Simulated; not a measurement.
# Al2Tb3Si2, r2SCAN +U: a self-consistent calculation at fixed positions

Program: an electronic-structure code (development build), plane waves with its own PAW datasets. The cell is a known structure type with other elements put in, at an estimated volume. It was generated, and needn't be a real material.

## Input

Lengths are in Å, energies in eV and positions fractional. Keys for the starting density, mixing and convergence are left out.

```yaml
crystal:
  lattice:
    - [0.0, 0.0, 4.67804874]
    - [4.0892029, 0.0, 0.0]
    - [2.04460196, 9.32338253, -2.33902437]
  atoms:
    - { symbol: Al, position: [0.4323, 0.0677, 0.8646], spin: 0.0 }
    - { symbol: Al, position: [0.5677, 0.9323, 0.1354], spin: 0.0 }
    - { symbol: Tb, position: [0.1858, 0.8142, 0.3716], spin: 6.0 }
    - { symbol: Tb, position: [0.8142, 0.1858, 0.6284], spin: 6.0 }
    - { symbol: Tb, position: [0.0, 0.5, 0.0], spin: 6.0 }
    - { symbol: Si, position: [0.3563, 0.6437, 0.7126], spin: 0.0 }
    - { symbol: Si, position: [0.6437, 0.3563, 0.2874], spin: 0.0 }
kpoints:
  mp_grid: { grid: [4, 5, 2], shift: [0.5, 0.0, 0.0] }
magnetization:
  spin_polarized: true
scf:
  occupations: { method: gaussian, width: 0.0307 }
hamiltonian:
  pseudopotentials: { kind: paw }
  xc: r2scan
  hubbard:
    projectors: all-electron-ortho-atomic
    sites: [{ species: Tb, l: f, u: 5.25, j: 0.5 }]
basis:
  ecutwfc: 500
```

## Result

- Free energy: -32233.4503 eV per cell, -4604.7786 eV per atom (its zero depends on the PAW datasets)
- Energy extrapolated to zero smearing: -32233.4498 eV per cell
- Valence electrons: 71
- k-points at the start of the run: 20
- Spin: collinear
- Total spin moment of the cell: about 20.0 μB

Electrons near each atom are the smooth valence density's integral over a sphere (radii in Å: Al 1.40, Tb 1.40, Si 1.40). The spheres may overlap, only waves up to 11 Å⁻¹ are summed, and the values aren't ionic charges. The spin moments are the program's own, from other spheres that don't overlap.

| Atom | Electrons | Spin moment, μB |
|---|---|---|
| Al 1 | 2.20 | -0.01 |
| Al 2 | 2.20 | -0.01 |
| Tb 3 | 16.57 | 6.35 |
| Tb 4 | 16.57 | 6.35 |
| Tb 5 | 16.53 | 6.25 |
| Si 6 | 3.27 | -0.07 |
| Si 7 | 3.27 | -0.07 |

Long-wave Fourier components of the smooth valence density, as its integral over the cell times exp(-iG·r), in electrons:

| h k l | d, Å | Re | Im |
|---|---|---|---|
| 0 0 1 | 9.323 | -5.07 | 0.00 |
| 0 0 2 | 4.662 | 8.81 | 0.00 |
| 1 0 0 | 4.537 | 20.6 | 0.00 |
| 1 0 -1 | 4.537 | 20.6 | 0.00 |
| 0 1 0 | 3.994 | -3.12 | 0.00 |
| 0 1 1 | 3.994 | -3.12 | 0.00 |
| 1 0 1 | 3.738 | -8.86 | 0.00 |
| 1 0 -2 | 3.738 | -8.86 | 0.00 |
| 0 1 2 | 3.416 | -32.6 | 0.00 |
| 0 1 -1 | 3.416 | -32.6 | 0.00 |
| 0 0 3 | 3.108 | 30.0 | 0.00 |
| 1 -1 -1 | 3.079 | 12.9 | 0.00 |
| 1 1 0 | 3.079 | 12.9 | 0.00 |
| 1 1 1 | 2.924 | -27.7 | 0.00 |

This state isn't known to be the ground state. An open f shell has many self-consistent states, and a run often ends in a higher one.
